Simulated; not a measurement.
# Ta3ZnN, a composed functional: a self-consistent calculation at fixed positions

Program: an electronic-structure code (development build), plane waves with its own PAW datasets. The cell is a known structure type with other elements put in, at an estimated volume. It was generated, and needn't be a real material.

## Input

Lengths are in Å, energies in eV and positions fractional. Keys for the starting density, mixing and convergence are left out.

```yaml
crystal:
  lattice:
    - [4.062777, 0.0, 0.0]
    - [0.0, 4.062777, 0.0]
    - [0.0, 0.0, 4.062777]
  atoms:
    - { symbol: Ta, position: [0.0, 0.5, 0.5] }
    - { symbol: Ta, position: [0.5, 0.0, 0.5] }
    - { symbol: Ta, position: [0.5, 0.5, 0.0] }
    - { symbol: Zn, position: [0.0, 0.0, 0.0] }
    - { symbol: "N", position: [0.5, 0.5, 0.5] }
kpoints:
  mp_grid: { grid: [5, 5, 5], shift: [0.0, 0.0, 0.0] }
magnetization:
  spin_polarized: false
scf:
  occupations: { method: fermi_dirac }
  lower_state_search: "off"
hamiltonian:
  pseudopotentials: { kind: paw }
  xc:
    exchange: { pbe: { weight: 1.0, kappa: 0.67, mu: 0.1842 } }
    correlation: pbe
basis:
  ecutwfc: 420
```

## Result

- Free energy: -33319.1804 eV per cell, -6663.8361 eV per atom (its zero depends on the PAW datasets)
- Energy extrapolated to zero smearing: -33319.0906 eV per cell
- Valence electrons: 56
- k-points at the start of the run: 10
- Spin: not polarised

Electrons near each atom are the smooth valence density's integral over a sphere (radii in Å: Ta 1.40, Zn 1.40, N 1.02). The spheres may overlap, only waves up to 11 Å⁻¹ are summed, and the values aren't ionic charges.

| Atom | Electrons |
|---|---|
| Ta 1 | 11.76 |
| Ta 2 | 11.76 |
| Ta 3 | 11.76 |
| Zn 4 | 11.66 |
| N 5 | 5.52 |

Long-wave Fourier components of the smooth valence density, as its integral over the cell times exp(-iG·r), in electrons:

| h k l | d, Å | Re | Im |
|---|---|---|---|
| 0 0 1 | 4.063 | -3.05 | 0.00 |
| 0 1 0 | 4.063 | -3.05 | 0.00 |
| 1 0 0 | 4.063 | -3.05 | 0.00 |
| 0 1 1 | 2.873 | 5.21 | 0.00 |
| 0 1 -1 | 2.873 | 5.21 | 0.00 |
| 1 0 1 | 2.873 | 5.21 | 0.00 |
| 1 0 -1 | 2.873 | 5.21 | 0.00 |
| 1 1 0 | 2.873 | 5.21 | 0.00 |
| 1 -1 0 | 2.873 | 5.21 | 0.00 |
| 1 1 1 | 2.346 | 18.4 | 0.00 |
| 1 1 -1 | 2.346 | 18.4 | 0.00 |
| 1 -1 1 | 2.346 | 18.4 | 0.00 |
| 1 -1 -1 | 2.346 | 18.4 | 0.00 |
| 0 0 2 | 2.031 | 19.3 | 0.00 |

This state isn't known to be the ground state.
